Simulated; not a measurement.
# BH, PBE: a self-consistent calculation at fixed positions

Program: an electronic-structure code (development build), plane waves with its own PAW datasets. The system is an isolated atom, molecule or cluster in a periodic box.

## Input

Lengths are in Å, energies in eV and positions fractional. Keys for the starting density, mixing and convergence are left out.

```yaml
crystal:
  lattice:
    - [7.149247, 0.0, 0.0]
    - [0.0, 8.244422, 0.0]
    - [0.0, 0.0, 9.52358]
  atoms:
    - { symbol: B, position: [0.417958, 0.828112, 0.178226] }
    - { symbol: H, position: [0.401058, 0.829704, 0.076054] }
kpoints:
  mp_grid: { grid: [1, 1, 1], shift: [0.0, 0.0, 0.0] }
magnetization:
  spin_polarized: false
scf:
  occupations: { method: fermi_dirac }
  lower_state_search: "off"
hamiltonian:
  pseudopotentials: { kind: paw }
  xc: pbe
basis:
  ecutwfc: 420
```

## Result

- Free energy: -165.7680 eV per cell, -82.8840 eV per atom (its zero depends on the PAW datasets)
- Energy extrapolated to zero smearing: -165.7678 eV per cell
- Valence electrons: 4
- k-points at the start of the run: 1
- Spin: not polarised

Electrons near each atom are the smooth valence density's integral over a sphere (radii in Å: B 1.15, H 0.66). The spheres may overlap, only waves up to 11 Å⁻¹ are summed, and the values aren't ionic charges.

| Atom | Electrons |
|---|---|
| B 1 | 2.54 |
| H 2 | 1.02 |

Long-wave Fourier components of the smooth valence density, as its integral over the cell times exp(-iG·r), in electrons:

| h k l | d, Å | Re | Im |
|---|---|---|---|
| 0 0 1 | 9.524 | 1.77 | -2.94 |
| 0 1 0 | 8.244 | 1.71 | 3.20 |
| 1 0 0 | 7.149 | -3.02 | -1.78 |
| 0 1 1 | 6.233 | 3.13 | 0.21 |
| 0 1 -1 | 6.233 | -1.54 | 2.71 |
| 1 0 1 | 5.718 | -2.62 | 1.34 |
| 1 0 -1 | 5.718 | -0.11 | -3.11 |
| 1 1 0 | 5.401 | 0.14 | -3.20 |
| 1 -1 0 | 5.401 | -2.74 | 1.65 |
| 0 0 2 | 4.762 | -0.93 | -1.93 |
| 1 1 1 | 4.698 | -2.20 | -1.59 |
| 1 1 -1 | 4.698 | 2.44 | -1.47 |
| 1 -1 1 | 4.698 | -0.11 | 2.69 |
| 1 -1 -1 | 4.698 | -2.58 | -1.23 |

This state isn't known to be the ground state.
